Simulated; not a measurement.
# CrF2, a composed functional: a self-consistent calculation at fixed positions

Program: an electronic-structure code (development build), plane waves with its own PAW datasets. The cell is a known structure type with other elements put in, at an estimated volume. It was generated, and needn't be a real material.

## Input

Lengths are in Å, energies in eV and positions fractional. Keys for the starting density, mixing and convergence are left out.

```yaml
crystal:
  lattice:
    - [0.0, 2.463775, 2.463775]
    - [2.463775, 0.0, 2.463775]
    - [2.463775, 2.463775, 0.0]
  atoms:
    - { symbol: Cr, position: [0.0, 0.0, 0.0], spin: 3.0 }
    - { symbol: F, position: [0.25, 0.25, 0.25] }
    - { symbol: F, position: [0.75, 0.75, 0.75] }
kpoints:
  mp_grid: { grid: [6, 6, 6], shift: [0, 0, 0] }
magnetization:
  spin_polarized: true
scf:
  occupations: { method: fermi_dirac }
hamiltonian:
  pseudopotentials: { kind: paw }
  xc:
    exchange: pbe
    correlation: pbe
    exx: { coeff: 0.219, omega: 0.283 }
basis:
  ecutwfc: 420
```

## Result

- Free energy: -4994.3155 eV per cell, -1664.7718 eV per atom (its zero depends on the PAW datasets)
- Energy extrapolated to zero smearing: -4994.3155 eV per cell
- Valence electrons: 28
- k-points at the start of the run: 16
- Spin: collinear
- Total spin moment of the cell: about 4.0 μB

Electrons near each atom are the smooth valence density's integral over a sphere (radii in Å: Cr 1.40, F 0.96). The spheres may overlap, only waves up to 11 Å⁻¹ are summed, and the values aren't ionic charges. The spin moments are the program's own, from other spheres that don't overlap.

| Atom | Electrons | Spin moment, μB |
|---|---|---|
| Cr 1 | 13.29 | 3.32 |
| F 2 | 6.83 | 0.07 |
| F 3 | 6.83 | 0.07 |

Long-wave Fourier components of the smooth valence density, as its integral over the cell times exp(-iG·r), in electrons:

| h k l | d, Å | Re | Im |
|---|---|---|---|
| 0 0 1 | 2.845 | 9.17 | 0.00 |
| 0 1 0 | 2.845 | 9.08 | 0.00 |
| 1 0 0 | 2.845 | 9.08 | 0.00 |
| 1 1 1 | 2.845 | 9.08 | 0.00 |
| 0 1 1 | 2.464 | -1.56 | 0.00 |
| 1 0 1 | 2.464 | -1.56 | 0.00 |
| 1 1 0 | 2.464 | -1.56 | 0.00 |
| 0 1 -1 | 1.742 | 12.7 | 0.00 |
| 1 0 -1 | 1.742 | 12.7 | 0.00 |
| 1 1 2 | 1.742 | 12.7 | 0.00 |
| 1 2 1 | 1.742 | 12.4 | 0.00 |
| 1 -1 0 | 1.742 | 12.4 | 0.00 |
| 2 1 1 | 1.742 | 12.4 | 0.00 |
| 0 1 2 | 1.486 | 4.64 | 0.00 |

This state isn't known to be the ground state.
